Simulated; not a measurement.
# Cd2Si12, r2SCAN: a self-consistent calculation at fixed positions

Program: an electronic-structure code (development build), plane waves with its own PAW datasets. The cell is a known structure type with other elements put in, at an estimated volume. It was generated, and needn't be a real material.

## Input

Lengths are in Å, energies in eV and positions fractional. Keys for the starting density, mixing and convergence are left out.

```yaml
crystal:
  lattice:
    - [4.273155, 0.0, 0.0]
    - [2.136578, -4.945818, 0.0]
    - [0.0, 0.0, -11.413844]
  atoms:
    - { symbol: Cd, position: [0.27449, 0.45102, 0.75] }
    - { symbol: Cd, position: [0.72551, 0.54898, 0.25] }
    - { symbol: Si, position: [0.24696, 0.50608, 0.46261] }
    - { symbol: Si, position: [0.75304, 0.49392, 0.96261] }
    - { symbol: Si, position: [0.75304, 0.49392, 0.53739] }
    - { symbol: Si, position: [0.24696, 0.50608, 0.03739] }
    - { symbol: Si, position: [0.55896, 0.88208, 0.64682] }
    - { symbol: Si, position: [0.44104, 0.11792, 0.14682] }
    - { symbol: Si, position: [0.44104, 0.11792, 0.35318] }
    - { symbol: Si, position: [0.55896, 0.88208, 0.85318] }
    - { symbol: Si, position: [0.02354, 0.95292, 0.40181] }
    - { symbol: Si, position: [0.97646, 0.04708, 0.90181] }
    - { symbol: Si, position: [0.97646, 0.04708, 0.59819] }
    - { symbol: Si, position: [0.02354, 0.95292, 0.09819] }
kpoints:
  mp_grid: { grid: [5, 4, 2], shift: [0.0, 0.5, 0.5] }
magnetization:
  spin_polarized: false
scf:
  occupations: { method: fermi_dirac, width: 0.0936 }
  lower_state_search: "off"
hamiltonian:
  pseudopotentials: { kind: paw }
  xc: r2scan
basis:
  ecutwfc: 500
```

## Result

- Free energy: -24200.1405 eV per cell, -1728.5815 eV per atom (its zero depends on the PAW datasets)
- Energy extrapolated to zero smearing: -24200.0823 eV per cell
- Valence electrons: 88
- k-points at the start of the run: 10
- Spin: not polarised

Electrons near each atom are the smooth valence density's integral over a sphere (radii in Å: Cd 1.40, Si 1.40). The spheres may overlap, only waves up to 11 Å⁻¹ are summed, and the values aren't ionic charges.

| Atom | Electrons |
|---|---|
| Cd 1 | 18.63 |
| Cd 2 | 18.63 |
| Si 3 | 3.76 |
| Si 4 | 3.76 |
| Si 5 | 3.76 |
| Si 6 | 3.76 |
| Si 7 | 3.67 |
| Si 8 | 3.67 |
| Si 9 | 3.67 |
| Si 10 | 3.67 |
| Si 11 | 3.69 |
| Si 12 | 3.69 |
| Si 13 | 3.69 |
| Si 14 | 3.69 |

Long-wave Fourier components of the smooth valence density, as its integral over the cell times exp(-iG·r), in electrons:

| h k l | d, Å | Re | Im |
|---|---|---|---|
| 0 0 2 | 5.707 | -24.4 | 0.00 |
| 0 1 0 | 4.946 | -25.3 | 0.00 |
| 0 1 1 | 4.538 | 6.64 | 0.00 |
| 0 1 -1 | 4.538 | -6.64 | 0.00 |
| 1 0 0 | 3.923 | -4.17 | 0.00 |
| 1 1 0 | 3.923 | -4.17 | 0.00 |
| 0 1 2 | 3.738 | 23.6 | 0.00 |
| 0 1 -2 | 3.738 | 23.6 | 0.00 |
| 1 0 1 | 3.710 | 25.6 | 0.00 |
| 1 0 -1 | 3.710 | -25.6 | 0.00 |
| 1 1 1 | 3.710 | -25.6 | 0.00 |
| 1 1 -1 | 3.710 | 25.6 | 0.00 |
| 1 0 2 | 3.233 | 7.65 | 0.00 |
| 1 0 -2 | 3.233 | 7.65 | 0.00 |

This state isn't known to be the ground state.
